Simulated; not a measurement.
# YCl6LiCs2, a composed functional: a self-consistent calculation at fixed positions

Program: an electronic-structure code (development build), plane waves with its own PAW datasets. The cell matches entry 4344486 of the Crystallography Open Database, at 0.971 times its volume per atom.

## Input

Lengths are in Å, energies in eV and positions fractional. Keys for the starting density, mixing and convergence are left out.

```yaml
crystal:
  lattice:
    - [0.0, 5.19133, 5.19133]
    - [5.19133, 0.0, 5.19133]
    - [5.19133, 5.19133, 0.0]
  atoms:
    - { symbol: "Y", position: [0.0, 0.0, 0.0] }
    - { symbol: Cl, position: [0.74954, 0.25046, 0.25046] }
    - { symbol: Cl, position: [0.25046, 0.74954, 0.25046] }
    - { symbol: Cl, position: [0.25046, 0.74954, 0.74954] }
    - { symbol: Cl, position: [0.74954, 0.25046, 0.74954] }
    - { symbol: Cl, position: [0.25046, 0.25046, 0.74954] }
    - { symbol: Cl, position: [0.74954, 0.74954, 0.25046] }
    - { symbol: Li, position: [0.5, 0.5, 0.5] }
    - { symbol: Cs, position: [0.25, 0.25, 0.25] }
    - { symbol: Cs, position: [0.75, 0.75, 0.75] }
kpoints:
  mp_grid: { grid: [2, 2, 2], shift: [0, 0, 0] }
magnetization:
  spin_polarized: false
scf:
  occupations: { method: fermi_dirac }
hamiltonian:
  pseudopotentials: { kind: paw }
  xc: { preset: r2scan0, exx: 0.098 }
basis:
  ecutwfc: 500
```

## Result

The hybrid ran on the mesh above. Its free energy and density were then corrected to a 3×3×3 mesh, by adding the change that an r2SCAN run showed between the two meshes.

- Free energy: -21962.1691 eV per cell, -2196.2169 eV per atom (its zero depends on the PAW datasets)
- Valence electrons: 74
- k-points at the start of the run: 3
- Spin: not polarised

Electrons near each atom are the smooth valence density's integral over a sphere (radii in Å: Y 1.40, Cl 1.28, Li 1.40, Cs 1.40). The spheres may overlap, only waves up to 11 Å⁻¹ are summed, and the values aren't ionic charges.

| Atom | Electrons |
|---|---|
| Y 1 | 8.83 |
| Cl 2 | 6.28 |
| Cl 3 | 6.28 |
| Cl 4 | 6.28 |
| Cl 5 | 6.28 |
| Cl 6 | 6.28 |
| Cl 7 | 6.28 |
| Li 8 | 2.54 |
| Cs 9 | 6.68 |
| Cs 10 | 6.68 |

Long-wave Fourier components of the smooth valence density, as its integral over the cell times exp(-iG·r), in electrons:

| h k l | d, Å | Re | Im |
|---|---|---|---|
| 0 0 1 | 5.994 | 6.06 | 0.00 |
| 0 1 0 | 5.994 | 6.06 | 0.00 |
| 1 0 0 | 5.994 | 6.06 | 0.00 |
| 1 1 1 | 5.994 | 6.06 | 0.00 |
| 0 1 1 | 5.191 | 9.68 | 0.00 |
| 1 0 1 | 5.191 | 9.68 | 0.00 |
| 1 1 0 | 5.191 | 9.68 | 0.00 |
| 0 1 -1 | 3.671 | 7.60 | 0.00 |
| 1 0 -1 | 3.671 | 7.60 | 0.00 |
| 1 1 2 | 3.671 | 7.60 | 0.00 |
| 1 2 1 | 3.671 | 7.60 | 0.00 |
| 1 -1 0 | 3.671 | 7.60 | 0.00 |
| 2 1 1 | 3.671 | 7.60 | 0.00 |
| 0 1 2 | 3.131 | 3.62 | 0.00 |

This state isn't known to be the ground state.
